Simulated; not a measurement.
# SnHfPd, a composed functional: a self-consistent calculation at fixed positions

Program: an electronic-structure code (development build), plane waves with its own PAW datasets. The cell matches entry 1527754 of the Crystallography Open Database, at 1.029 times its volume per atom.

## Input

Lengths are in Å, energies in eV and positions fractional. Keys for the starting density, mixing and convergence are left out.

```yaml
crystal:
  lattice:
    - [0.0, 3.179992, 3.179992]
    - [3.179992, 0.0, 3.179992]
    - [3.179992, 3.179992, 0.0]
  atoms:
    - { symbol: Sn, position: [0.5, 0.5, 0.5] }
    - { symbol: Hf, position: [0.0, 0.0, 0.0] }
    - { symbol: Pd, position: [0.25, 0.25, 0.25], spin: 1.0 }
kpoints:
  mp_grid: { grid: [3, 3, 3], shift: [0, 0, 0] }
magnetization:
  spin_polarized: true
scf:
  occupations: { method: cold, width: 0.0526 }
hamiltonian:
  pseudopotentials: { kind: paw }
  xc:
    exchange: pbe
    correlation: pbe
    exx: { coeff: 0.451, omega: 0.233 }
basis:
  ecutwfc: 420
```

## Result

The hybrid ran on the mesh above. Its free energy and density were then corrected to a 5×5×5 mesh, by adding the change that a PBE run showed between the two meshes.

- Free energy: -28733.8783 eV per cell, -9577.9594 eV per atom (its zero depends on the PAW datasets)
- Valence electrons: 58
- k-points at the start of the run: 4
- Spin: collinear, with every site's spin moment under 0.01 μB

Electrons near each atom are the smooth valence density's integral over a sphere (radii in Å: Sn 1.40, Hf 1.40, Pd 1.40). The spheres may overlap, only waves up to 11 Å⁻¹ are summed, and the values aren't ionic charges.

| Atom | Electrons |
|---|---|
| Sn 1 | 12.41 |
| Hf 2 | 23.73 |
| Pd 3 | 17.70 |

Long-wave Fourier components of the smooth valence density, as its integral over the cell times exp(-iG·r), in electrons:

| h k l | d, Å | Re | Im |
|---|---|---|---|
| 0 0 1 | 3.672 | 9.82 | -13.4 |
| 0 1 0 | 3.672 | 9.82 | -13.4 |
| 1 0 0 | 3.672 | 9.82 | -13.4 |
| 1 1 1 | 3.672 | 9.82 | 13.4 |
| 0 1 1 | 3.180 | 14.2 | 0.00 |
| 1 0 1 | 3.180 | 14.2 | 0.00 |
| 1 1 0 | 3.180 | 14.2 | 0.00 |
| 1 2 1 | 2.249 | 28.4 | 0.00 |
| 2 1 1 | 2.249 | 28.4 | 0.00 |
| 1 1 2 | 2.249 | 28.4 | 0.00 |
| 1 -1 0 | 2.249 | 28.4 | 0.00 |
| 0 1 -1 | 2.249 | 28.4 | 0.00 |
| 1 0 -1 | 2.249 | 28.4 | 0.00 |
| 0 2 1 | 1.918 | 6.64 | 6.77 |

This state isn't known to be the ground state.
